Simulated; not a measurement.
# O3FeLu, PBE +U with spin-orbit coupling: a self-consistent calculation at fixed positions

Program: an electronic-structure code (development build), plane waves with its own PAW datasets. The cell is a known structure type with other elements put in, at an estimated volume. It was generated, and needn't be a real material.

## Input

Lengths are in Å, energies in eV and positions fractional. Keys for the starting density, mixing and convergence are left out.

```yaml
crystal:
  lattice:
    - [3.66180848, 0.0, 0.0]
    - [0.0, 3.66180848, 0.0]
    - [0.0, 0.0, 3.66180848]
  atoms:
    - { symbol: O, position: [0.5, 0.0, 0.0] }
    - { symbol: O, position: [0.0, 0.5, 0.0] }
    - { symbol: O, position: [0.0, 0.0, 0.5] }
    - { symbol: Fe, position: [0.0, 0.0, 0.0], spin: 4, spin_axis: [0.51995, 0.82939, 0.20436] }
    - { symbol: Lu, position: [0.5, 0.5, 0.5] }
kpoints:
  mp_grid: { grid: [5, 5, 5], shift: [0.5, 0.5, 0.5] }
magnetization:
  noncollinear: true
  spin_orbit: true
scf:
  occupations: { method: fermi_dirac }
hamiltonian:
  pseudopotentials: { kind: paw_fr }
  xc: pbe
  hubbard:
    projectors: all-electron-ortho-atomic
    sites: [{ species: Fe, l: d, u_eff: 1.48 }]
basis:
  ecutwfc: 420
```

## Result

- Free energy: -20933.9698 eV per cell, -4186.7940 eV per atom (its zero depends on the PAW datasets)
- Energy extrapolated to zero smearing: -20933.9432 eV per cell
- Valence electrons: 59
- k-points at the start of the run: 63
- Spin: spinor wavefunctions
- Total spin moment of the cell: about (1.9, 1.9, 0.0) μB

Electrons near each atom are the smooth valence density's integral over a sphere (radii in Å: O 0.95, Fe 1.40, Lu 1.40). The spheres may overlap, only waves up to 11 Å⁻¹ are summed, and the values aren't ionic charges. The spin moments are the program's own, under a smooth weight round each atom that overlaps its neighbours', so an atom can show some of a neighbour's spin and they needn't add up to the total.

| Atom | Electrons | Spin moment (x, y, z), μB |
|---|---|---|
| O 1 | 5.82 | 0.29, 0.28, 0.01 |
| O 2 | 5.82 | 0.29, 0.28, 0.01 |
| O 3 | 5.82 | 0.26, 0.25, 0.01 |
| Fe 4 | 17.99 | 1.68, 1.65, 0.03 |
| Lu 5 | 22.70 | 0.01, 0.01, 0.00 |

Eigenvalues of the Hubbard occupation matrices (spin and orbital together):

- Fe 4 3d: 0.25 0.27 0.27 0.32 0.68 0.71 0.81 0.99 0.99 0.99

Long-wave Fourier components of the smooth valence density, as the integral over the cell of the density times exp(-iG·r), in electrons:

| h k l | d, Å | Re | Im |
|---|---|---|---|
| 0 0 1 | 3.662 | -1.50 | 0.00 |
| 0 1 0 | 3.662 | -1.47 | 0.00 |
| 1 0 0 | 3.662 | -1.47 | 0.00 |
| 0 1 1 | 2.589 | 21.9 | 0.00 |
| 0 1 -1 | 2.589 | 21.9 | 0.00 |
| 1 0 1 | 2.589 | 21.9 | 0.00 |
| 1 0 -1 | 2.589 | 21.9 | 0.00 |
| 1 1 0 | 2.589 | 22.0 | 0.00 |
| 1 -1 0 | 2.589 | 21.9 | 0.00 |
| 1 1 1 | 2.114 | -14.2 | 0.00 |
| 1 1 -1 | 2.114 | -14.2 | 0.00 |
| 1 -1 1 | 2.114 | -14.3 | 0.00 |
| 1 -1 -1 | 2.114 | -14.3 | 0.00 |
| 0 0 2 | 1.831 | 27.0 | 0.00 |

This state isn't known to be the ground state.
